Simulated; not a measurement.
# Cd3Rb, a composed functional: a self-consistent calculation at fixed positions

Program: an electronic-structure code (development build), plane waves with its own PAW datasets. The cell is a known structure type with other elements put in, at an estimated volume. It was generated, and needn't be a real material.

## Input

Lengths are in Å, energies in eV and positions fractional. Keys for the starting density, mixing and convergence are left out.

```yaml
crystal:
  lattice:
    - [4.706487, 0.0, 0.0]
    - [0.0, 4.706487, 0.0]
    - [0.0, 0.0, 4.706487]
  atoms:
    - { symbol: Cd, position: [0.0, 0.5, 0.5] }
    - { symbol: Cd, position: [0.5, 0.0, 0.5] }
    - { symbol: Cd, position: [0.5, 0.5, 0.0] }
    - { symbol: Rb, position: [0.0, 0.0, 0.0] }
kpoints:
  mp_grid: { grid: [4, 4, 4], shift: [0.0, 0.0, 0.0] }
magnetization:
  spin_polarized: false
scf:
  occupations: { method: fermi_dirac }
  lower_state_search: "off"
hamiltonian:
  pseudopotentials: { kind: paw }
  xc: { exchange: { slater: 0.63, rpbe: 0.37 }, correlation: lyp }
basis:
  ecutwfc: 420
```

## Result

- Free energy: -27582.6807 eV per cell, -6895.6702 eV per atom (its zero depends on the PAW datasets)
- Energy extrapolated to zero smearing: -27582.6465 eV per cell
- Valence electrons: 69
- k-points at the start of the run: 10
- Spin: not polarised

Electrons near each atom are the smooth valence density's integral over a sphere (radii in Å: Cd 1.40, Rb 1.40). The spheres may overlap, only waves up to 11 Å⁻¹ are summed, and the values aren't ionic charges.

| Atom | Electrons |
|---|---|
| Cd 1 | 18.71 |
| Cd 2 | 18.71 |
| Cd 3 | 18.71 |
| Rb 4 | 7.57 |

Long-wave Fourier components of the smooth valence density, as its integral over the cell times exp(-iG·r), in electrons:

| h k l | d, Å | Re | Im |
|---|---|---|---|
| 0 0 1 | 4.707 | -10.5 | 0.00 |
| 0 1 0 | 4.707 | -10.5 | 0.00 |
| 1 0 0 | 4.707 | -10.5 | 0.00 |
| 0 1 1 | 3.328 | -9.64 | 0.00 |
| 0 1 -1 | 3.328 | -9.64 | 0.00 |
| 1 0 1 | 3.328 | -9.64 | 0.00 |
| 1 0 -1 | 3.328 | -9.64 | 0.00 |
| 1 1 0 | 3.328 | -9.64 | 0.00 |
| 1 -1 0 | 3.328 | -9.64 | 0.00 |
| 1 1 1 | 2.717 | 41.1 | 0.00 |
| 1 1 -1 | 2.717 | 41.1 | 0.00 |
| 1 -1 1 | 2.717 | 41.1 | 0.00 |
| 1 -1 -1 | 2.717 | 41.1 | 0.00 |
| 0 0 2 | 2.353 | 35.8 | 0.00 |

This state isn't known to be the ground state.
